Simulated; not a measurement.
# Eu2Ga2Hf10, r2SCAN: a self-consistent calculation at fixed positions

Program: an electronic-structure code (development build), plane waves with its own PAW datasets. The cell is a known structure type with other elements put in, at an estimated volume. It was generated, and needn't be a real material.

## Input

Lengths are in Å, energies in eV and positions fractional. Keys for the starting density, mixing and convergence are left out.

```yaml
crystal:
  lattice:
    - [5.403589, 0.0, 0.0]
    - [-2.701794, 4.679648, 0.0]
    - [-2.701794, 1.559883, 10.806191]
  atoms:
    - { symbol: Eu, position: [0.0, 0.0, 0.0] }
    - { symbol: Eu, position: [0.5, 0.5, 0.5001] }
    - { symbol: Ga, position: [0.38966, 0.61034, 0.16908] }
    - { symbol: Ga, position: [0.61034, 0.38966, 0.83092] }
    - { symbol: Hf, position: [0.16594, 0.83406, 0.49782] }
    - { symbol: Hf, position: [0.83406, 0.16594, 0.50218] }
    - { symbol: Hf, position: [0.69767, 0.30233, 0.09291] }
    - { symbol: Hf, position: [0.30233, 0.69767, 0.90709] }
    - { symbol: Hf, position: [0.43144, 0.06816, 0.29502] }
    - { symbol: Hf, position: [0.93184, 0.06826, 0.29502] }
    - { symbol: Hf, position: [0.93174, 0.56856, 0.29502] }
    - { symbol: Hf, position: [0.06816, 0.43144, 0.70498] }
    - { symbol: Hf, position: [0.06826, 0.93184, 0.70498] }
    - { symbol: Hf, position: [0.56856, 0.93174, 0.70498] }
kpoints:
  mp_grid: { grid: [4, 4, 2], shift: [0.0, 0.0, 0.5] }
magnetization:
  spin_polarized: false
scf:
  occupations: { method: fermi_dirac }
  lower_state_search: standard
hamiltonian:
  pseudopotentials: { kind: paw }
  xc: r2scan
basis:
  ecutwfc: 500
```

## Result

- Free energy: -182446.5763 eV per cell, -13031.8983 eV per atom (its zero depends on the PAW datasets)
- Energy extrapolated to zero smearing: -182446.2893 eV per cell
- Valence electrons: 320
- k-points at the start of the run: 16
- Spin: not polarised

Electrons near each atom are the smooth valence density's integral over a sphere (radii in Å: Eu 1.40, Ga 1.40, Hf 1.40). The spheres may overlap, only waves up to 11 Å⁻¹ are summed, and the values aren't ionic charges.

| Atom | Electrons |
|---|---|
| Eu 1 | 14.80 |
| Eu 2 | 14.93 |
| Ga 3 | 12.10 |
| Ga 4 | 12.10 |
| Hf 5 | 24.70 |
| Hf 6 | 24.70 |
| Hf 7 | 24.22 |
| Hf 8 | 24.22 |
| Hf 9 | 24.70 |
| Hf 10 | 24.71 |
| Hf 11 | 24.70 |
| Hf 12 | 24.70 |
| Hf 13 | 24.71 |
| Hf 14 | 24.70 |

Long-wave Fourier components of the smooth valence density, as its integral over the cell times exp(-iG·r), in electrons:

| h k l | d, Å | Re | Im |
|---|---|---|---|
| 0 0 1 | 10.806 | -38.2 | 0.01 |
| 0 0 2 | 5.403 | -36.1 | -0.02 |
| 0 1 0 | 4.632 | 30.4 | 0.00 |
| 1 0 0 | 4.632 | 30.4 | 0.00 |
| 1 -1 -1 | 4.632 | 30.3 | -0.01 |
| 0 1 1 | 4.496 | -53.3 | -0.01 |
| 1 0 -1 | 4.496 | -53.3 | 0.01 |
| 1 -1 0 | 4.496 | -53.4 | 0.00 |
| 0 1 -1 | 4.053 | -0.43 | 0.01 |
| 1 0 1 | 4.053 | -0.43 | -0.01 |
| 1 -1 -2 | 4.053 | -0.44 | 0.02 |
| 0 1 2 | 3.795 | -22.9 | 0.01 |
| 1 0 -2 | 3.795 | -22.9 | -0.01 |
| 1 -1 1 | 3.795 | -22.9 | 0.01 |

This state isn't known to be the ground state.
